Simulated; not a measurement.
# BeAs2O6, PBE: a self-consistent calculation at fixed positions

Program: an electronic-structure code (development build), plane waves with its own PAW datasets. The cell is a known structure type with other elements put in, at an estimated volume. It was generated, and needn't be a real material.

## Input

Lengths are in Å, energies in eV and positions fractional. Keys for the starting density, mixing and convergence are left out.

```yaml
crystal:
  lattice:
    - [4.546916, 0.0, 0.0]
    - [-2.273458, 3.937747, 0.0]
    - [0.0, 0.0, 4.583748]
  atoms:
    - { symbol: Be, position: [0.0, 0.0, 0.0] }
    - { symbol: As, position: [0.33333, 0.66667, 0.5] }
    - { symbol: As, position: [0.66667, 0.33333, 0.5] }
    - { symbol: O, position: [0.6243, 0.0, 0.2913] }
    - { symbol: O, position: [0.0, 0.6243, 0.2913] }
    - { symbol: O, position: [0.3757, 0.3757, 0.2913] }
    - { symbol: O, position: [0.0, 0.3757, 0.7087] }
    - { symbol: O, position: [0.3757, 0.0, 0.7087] }
    - { symbol: O, position: [0.6243, 0.6243, 0.7087] }
kpoints:
  mp_grid: { grid: [5, 5, 4], shift: [0.0, 0.0, 0.0] }
magnetization:
  spin_polarized: false
scf:
  occupations: { method: fermi_dirac, width: 0.0911 }
  lower_state_search: "off"
hamiltonian:
  pseudopotentials: { kind: paw }
  xc: pbe
basis:
  ecutwfc: 420
```

## Result

- Free energy: -13202.6640 eV per cell, -1466.9627 eV per atom (its zero depends on the PAW datasets)
- Energy extrapolated to zero smearing: -13202.6640 eV per cell
- Valence electrons: 68
- k-points at the start of the run: 17
- Spin: not polarised

Electrons near each atom are the smooth valence density's integral over a sphere (radii in Å: Be 1.31, As 1.40, O 0.95). The spheres may overlap, only waves up to 11 Å⁻¹ are summed, and the values aren't ionic charges.

| Atom | Electrons |
|---|---|
| Be 1 | 1.18 |
| As 2 | 18.27 |
| As 3 | 18.27 |
| O 4 | 6.00 |
| O 5 | 6.00 |
| O 6 | 6.00 |
| O 7 | 6.00 |
| O 8 | 6.00 |
| O 9 | 6.00 |

Long-wave Fourier components of the smooth valence density, as its integral over the cell times exp(-iG·r), in electrons:

| h k l | d, Å | Re | Im |
|---|---|---|---|
| 0 0 1 | 4.584 | -31.4 | 0.00 |
| 1 0 0 | 3.938 | -14.9 | 0.00 |
| 1 -1 0 | 3.938 | -14.9 | 0.00 |
| 0 1 0 | 3.938 | -14.9 | 0.00 |
| 1 0 1 | 2.987 | 11.0 | 0.00 |
| 1 0 -1 | 2.987 | 11.0 | 0.00 |
| 1 -1 1 | 2.987 | 11.0 | 0.00 |
| 1 -1 -1 | 2.987 | 11.0 | 0.00 |
| 0 1 1 | 2.987 | 11.0 | 0.00 |
| 0 1 -1 | 2.987 | 11.0 | 0.00 |
| 0 0 2 | 2.292 | -2.38 | 0.00 |
| 2 -1 0 | 2.273 | 6.00 | 0.00 |
| 1 1 0 | 2.273 | 6.00 | 0.00 |
| 1 -2 0 | 2.273 | 6.00 | 0.00 |

This state isn't known to be the ground state.
